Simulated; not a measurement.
# Ge4Ru4Yb2, a composed functional: a self-consistent calculation at fixed positions

Program: an electronic-structure code (development build), plane waves with its own PAW datasets. The cell is a slab in vacuum. It was generated, and needn't be a real material.

## Input

Lengths are in Å, energies in eV and positions fractional. Keys for the starting density, mixing and convergence are left out.

```yaml
crystal:
  lattice:
    - [5.595171, 0.0, 0.0]
    - [1.713919, 3.92118, 0.0]
    - [0.0, 0.0, 23.9401086]
  atoms:
    - { symbol: Ge, position: [0.298314, 0.339866, 0.36763142] }
    - { symbol: Ge, position: [0.67371, 0.22116, 0.54157228] }
    - { symbol: Ge, position: [0.920691, 0.554835, 0.42290895] }
    - { symbol: Ge, position: [0.223698, 0.473073, 0.5798939] }
    - { symbol: Ru, position: [0.51673, 0.750488, 0.35505269] }
    - { symbol: Ru, position: [0.810539, 0.668623, 0.51909939] }
    - { symbol: Ru, position: [0.71754, 0.14847, 0.43224043] }
    - { symbol: Ru, position: [0.024011, 0.086475, 0.60532664] }
    - { symbol: Yb, position: [0.327534, 0.849708, 0.47312451] }
    - { symbol: Yb, position: [0.563617, 0.770261, 0.64494731] }
kpoints:
  mp_grid: { grid: [4, 5, 1], shift: [0.0, 0.0, 0.0] }
magnetization:
  spin_polarized: false
scf:
  occupations: { method: methfessel_paxton, width: 0.0236 }
  lower_state_search: "off"
hamiltonian:
  pseudopotentials: { kind: paw }
  xc: { exchange: { b88: 0.37, pbe: 0.63 }, correlation: pbesol }
efield:
  axis: 3
  dipole_correction: true
basis:
  ecutwfc: 420
```

## Result

- Free energy: -68431.9750 eV per cell, -6843.1975 eV per atom (its zero depends on the PAW datasets)
- Energy extrapolated to zero smearing: -68431.9749 eV per cell
- Valence electrons: 168
- k-points at the start of the run: 11
- Spin: not polarised

Electrons near each atom are the smooth valence density's integral over a sphere (radii in Å: Ge 1.40, Ru 1.40, Yb 1.40). The spheres may overlap, only waves up to 11 Å⁻¹ are summed, and the values aren't ionic charges.

| Atom | Electrons |
|---|---|
| Ge 1 | 13.19 |
| Ge 2 | 13.68 |
| Ge 3 | 13.55 |
| Ge 4 | 13.24 |
| Ru 5 | 15.05 |
| Ru 6 | 15.51 |
| Ru 7 | 15.26 |
| Ru 8 | 15.20 |
| Yb 9 | 22.11 |
| Yb 10 | 22.02 |

Long-wave Fourier components of the smooth valence density, as its integral over the cell times exp(-iG·r), in electrons:

| h k l | d, Å | Re | Im |
|---|---|---|---|
| 0 0 1 | 23.940 | -138 | 0.88 |
| 0 0 2 | 11.970 | 66.9 | -0.42 |
| 0 0 3 | 7.980 | 1.11 | -1.75 |
| 0 0 4 | 5.985 | -32.0 | 4.84 |
| 1 0 0 | 5.127 | -22.7 | 7.66 |
| 1 0 1 | 5.013 | 7.04 | -3.38 |
| 1 0 -1 | 5.013 | 18.8 | -11.9 |
| 0 0 5 | 4.788 | 22.7 | -7.37 |
| 1 0 2 | 4.713 | 12.7 | 0.56 |
| 1 0 -2 | 4.713 | 1.73 | 14.8 |
| 1 0 3 | 4.313 | -17.1 | -0.17 |
| 1 0 -3 | 4.313 | -19.9 | -15.5 |
| 0 0 6 | 3.990 | 3.18 | 8.04 |
| 1 1 0 | 3.977 | -10.1 | -21.3 |

This state isn't known to be the ground state.
